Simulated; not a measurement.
# Cu5Dy, r2SCAN +U: a self-consistent calculation at fixed positions

Program: an electronic-structure code (development build), plane waves with its own PAW datasets. The cell matches entry 1524135 of the Crystallography Open Database, at 1.033 times its volume per atom.

## Input

Lengths are in Å, energies in eV and positions fractional. Keys for the starting density, mixing and convergence are left out.

```yaml
crystal:
  lattice:
    - [0.0, 3.55127232, 3.55127232]
    - [3.55127232, 0.0, 3.55127232]
    - [3.55127232, 3.55127232, 0.0]
  atoms:
    - { symbol: Cu, position: [0.625, 0.625, 0.625], spin: 1.0 }
    - { symbol: Cu, position: [0.125, 0.625, 0.625], spin: 1.0 }
    - { symbol: Cu, position: [0.625, 0.625, 0.125], spin: 1.0 }
    - { symbol: Cu, position: [0.625, 0.125, 0.625], spin: 1.0 }
    - { symbol: Dy, position: [0.0, 0.0, 0.0], spin: 5.0 }
    - { symbol: Cu, position: [0.25, 0.25, 0.25], spin: 1.0 }
kpoints:
  mp_grid: { grid: [5, 5, 5], shift: [0.0, 0.0, 0.0] }
magnetization:
  spin_polarized: true
scf:
  occupations: { method: fermi_dirac, width: 0.0152 }
hamiltonian:
  pseudopotentials: { kind: paw }
  xc: r2scan
  hubbard:
    projectors: atomic
    sites: [{ species: Dy, l: f, u: 5.54, j: 0.84 }]
basis:
  ecutwfc: 500
```

## Result

- Free energy: -43775.2385 eV per cell, -7295.8731 eV per atom (its zero depends on the PAW datasets)
- Energy extrapolated to zero smearing: -43775.2372 eV per cell
- Valence electrons: 115
- k-points at the start of the run: 63 (the crystal's symmetry wasn't imposed)
- Spin: collinear
- Total spin moment of the cell: about 6.0 μB

Electrons near each atom are the smooth valence density's integral over a sphere (radii in Å: Cu 1.40, Dy 1.40). The spheres may overlap, only waves up to 11 Å⁻¹ are summed, and the values aren't ionic charges. The spin moments are the program's own, from other spheres that don't overlap.

| Atom | Electrons | Spin moment, μB |
|---|---|---|
| Cu 1 | 18.65 | 0.09 |
| Cu 2 | 18.65 | 0.09 |
| Cu 3 | 18.65 | 0.09 |
| Cu 4 | 18.65 | 0.09 |
| Dy 5 | 17.63 | 5.16 |
| Cu 6 | 18.15 | 0.05 |

Eigenvalues of the Hubbard occupation matrices (spin up; spin down):

- Dy 5 4f: 1.00 1.00 1.00 1.00 1.00 1.00 1.00; 0.00 0.00 0.00 0.01 0.01 1.00 1.00

Long-wave Fourier components of the smooth valence density, as its integral over the cell times exp(-iG·r), in electrons:

| h k l | d, Å | Re | Im |
|---|---|---|---|
| 0 0 1 | 4.101 | -8.07 | 6.77 |
| 0 1 0 | 4.101 | -8.07 | 6.77 |
| 1 0 0 | 4.101 | -8.07 | 6.77 |
| 1 1 1 | 4.101 | -8.07 | -6.77 |
| 0 1 1 | 3.551 | -1.73 | 0.00 |
| 1 0 1 | 3.551 | -1.73 | 0.00 |
| 1 1 0 | 3.551 | -1.73 | 0.00 |
| 0 1 -1 | 2.511 | 24.1 | 0.00 |
| 1 0 -1 | 2.511 | 24.1 | 0.00 |
| 1 1 2 | 2.511 | 24.1 | 0.00 |
| 1 2 1 | 2.511 | 24.1 | 0.00 |
| 1 -1 0 | 2.511 | 24.1 | 0.00 |
| 2 1 1 | 2.511 | 24.1 | 0.00 |
| 0 1 2 | 2.142 | 26.2 | 28.9 |

This state isn't known to be the ground state. An open f shell has many self-consistent states, and a run often ends in a higher one.
